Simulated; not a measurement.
# S4Cr2K2, LDA with on-site exact exchange: a self-consistent calculation at fixed positions

Program: an electronic-structure code (development build), plane waves with its own PAW datasets. The cell is a known structure type with other elements put in, at an estimated volume. It was generated, and needn't be a real material.

## Input

Lengths are in Å, energies in eV and positions fractional. Keys for the starting density, mixing and convergence are left out.

```yaml
crystal:
  lattice:
    - [3.58114982, 5.7298393, 0.0]
    - [3.58114982, -5.7298393, 0.0]
    - [2.09940745, 0.0, -5.06841862]
  symmetry: { detect: false, time_reversal: true }
  atoms:
    - { symbol: S, position: [0.306, 0.084, 0.9] }
    - { symbol: S, position: [0.916, 0.694, 0.6] }
    - { symbol: S, position: [0.694, 0.916, 0.1] }
    - { symbol: S, position: [0.084, 0.306, 0.4] }
    - { symbol: Cr, position: [0.992, 0.008, 0.75], spin: 3.0 }
    - { symbol: Cr, position: [0.008, 0.992, 0.25], spin: 3.0 }
    - { symbol: K, position: [0.355, 0.645, 0.75] }
    - { symbol: K, position: [0.645, 0.355, 0.25] }
kpoints:
  mp_grid: { grid: [3, 3, 4], shift: [0.0, 0.0, 0.5] }
magnetization:
  spin_polarized: true
scf:
  occupations: { method: fermi_dirac }
  lower_state_search: standard
hamiltonian:
  pseudopotentials: { kind: paw }
  xc: lda
  hubbard:
    projectors: all-electron-ortho-atomic
    sites: [{ species: Cr, l: d, exx: { coeff: 0.11 } }]
basis:
  ecutwfc: 420
```

## Result

- Free energy: -13118.5104 eV per cell, -1639.8138 eV per atom (its zero depends on the PAW datasets)
- Energy extrapolated to zero smearing: -13118.4916 eV per cell
- Valence electrons: 70
- k-points at the start of the run: 18
- Spin: collinear
- Total spin moment of the cell: about 0.0 μB

Electrons near each atom are the smooth valence density's integral over a sphere (radii in Å: S 1.32, Cr 1.40, K 1.40). The spheres may overlap, only waves up to 11 Å⁻¹ are summed, and the values aren't ionic charges. The spin moments are the program's own, from other spheres that don't overlap.

| Atom | Electrons | Spin moment, μB |
|---|---|---|
| S 1 | 5.35 | 0.00 |
| S 2 | 5.35 | 0.00 |
| S 3 | 5.35 | 0.00 |
| S 4 | 5.35 | 0.00 |
| Cr 5 | 13.66 | -1.88 |
| Cr 6 | 13.66 | 1.88 |
| K 7 | 7.80 | 0.00 |
| K 8 | 7.80 | 0.00 |

Long-wave Fourier components of the smooth valence density, as its integral over the cell times exp(-iG·r), in electrons:

| h k l | d, Å | Re | Im |
|---|---|---|---|
| 0 1 0 | 5.730 | 20.6 | 0.00 |
| 1 0 0 | 5.730 | 20.6 | 0.00 |
| 1 -1 0 | 5.730 | 24.2 | 0.00 |
| 0 1 1 | 4.634 | -3.15 | 0.00 |
| 1 0 1 | 4.634 | 3.15 | 0.00 |
| 1 -1 1 | 3.796 | -5.32 | 0.00 |
| 1 -1 -1 | 3.796 | 5.32 | 0.00 |
| 1 1 0 | 3.309 | 21.4 | 0.00 |
| 1 -2 0 | 3.308 | 27.4 | 0.00 |
| 2 -1 0 | 3.308 | 27.4 | 0.00 |
| 0 1 -1 | 3.293 | 15.1 | 0.00 |
| 1 0 -1 | 3.293 | -15.1 | 0.00 |
| 1 -2 -1 | 3.050 | 4.00 | 0.00 |
| 2 -1 1 | 3.050 | -4.00 | 0.00 |

This state isn't known to be the ground state.
